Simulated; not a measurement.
# Sn4Au4Mg4, revPBE: a self-consistent calculation at fixed positions

Program: an electronic-structure code (development build), plane waves with its own PAW datasets. The cell is strained, with displaced atoms. It was generated, and needn't be a real material.

## Input

Lengths are in Å, energies in eV and positions fractional. Keys for the starting density, mixing and convergence are left out.

```yaml
crystal:
  lattice:
    - [-3.180318, 6.345432, 3.201905]
    - [3.149101, -3.156353, 6.339868]
    - [3.167062, 3.167733, -0.00329]
  atoms:
    - { symbol: Sn, position: [0.9937, 0.99476, 0.023948] }
    - { symbol: Sn, position: [0.999486, 0.516523, 0.48698] }
    - { symbol: Sn, position: [0.505646, 0.740412, 0.745665] }
    - { symbol: Sn, position: [0.513715, 0.256293, 0.24201] }
    - { symbol: Au, position: [0.133372, 0.193815, 0.448892] }
    - { symbol: Au, position: [0.129977, 0.674275, 0.930658] }
    - { symbol: Au, position: [0.619848, 0.940758, 0.16124] }
    - { symbol: Au, position: [0.633734, 0.43621, 0.675783] }
    - { symbol: Mg, position: [0.247812, 0.378107, 0.848057] }
    - { symbol: Mg, position: [0.239213, 0.867336, 0.36792] }
    - { symbol: Mg, position: [0.744609, 0.117194, 0.646158] }
    - { symbol: Mg, position: [0.763378, 0.629524, 0.122431] }
kpoints:
  mp_grid: { grid: [3, 3, 4], shift: [0.5, 0.0, 0.5] }
magnetization:
  spin_polarized: false
scf:
  occupations: { method: cold, width: 0.1083 }
  lower_state_search: "off"
hamiltonian:
  pseudopotentials: { kind: paw }
  xc: revpbe
basis:
  ecutwfc: 420
```

## Result

- Free energy: -84466.3072 eV per cell, -7038.8589 eV per atom (its zero depends on the PAW datasets)
- Energy extrapolated to zero smearing: -84466.3077 eV per cell
- Valence electrons: 172
- k-points at the start of the run: 18
- Spin: not polarised

Electrons near each atom are the smooth valence density's integral over a sphere (radii in Å: Sn 1.40, Au 1.40, Mg 1.40). The spheres may overlap, only waves up to 11 Å⁻¹ are summed, and the values aren't ionic charges.

| Atom | Electrons |
|---|---|
| Sn 1 | 12.32 |
| Sn 2 | 12.41 |
| Sn 3 | 12.36 |
| Sn 4 | 12.36 |
| Au 5 | 18.01 |
| Au 6 | 18.15 |
| Au 7 | 18.09 |
| Au 8 | 18.11 |
| Mg 9 | 9.08 |
| Mg 10 | 9.01 |
| Mg 11 | 9.06 |
| Mg 12 | 9.05 |

Long-wave Fourier components of the smooth valence density, as its integral over the cell times exp(-iG·r), in electrons:

| h k l | d, Å | Re | Im |
|---|---|---|---|
| 0 1 0 | 7.640 | -2.92 | 1.31 |
| 1 0 0 | 7.352 | 0.51 | 1.27 |
| 1 -1 0 | 5.808 | -2.02 | -0.51 |
| 1 1 0 | 4.902 | -1.23 | 3.84 |
| 0 0 1 | 4.286 | 0.83 | 1.30 |
| 1 0 1 | 4.284 | -1.23 | 1.20 |
| 0 2 0 | 3.820 | 1.02 | -2.71 |
| 1 -1 1 | 3.820 | -7.77 | 4.58 |
| 0 1 1 | 3.816 | 4.72 | -0.10 |
| 2 0 0 | 3.676 | 4.36 | -56.3 |
| 0 1 -1 | 3.664 | 9.53 | 53.9 |
| 1 1 1 | 3.659 | 5.54 | 51.4 |
| 1 -2 0 | 3.650 | 9.16 | 54.7 |
| 2 -1 0 | 3.554 | 3.66 | -1.87 |

This state isn't known to be the ground state.
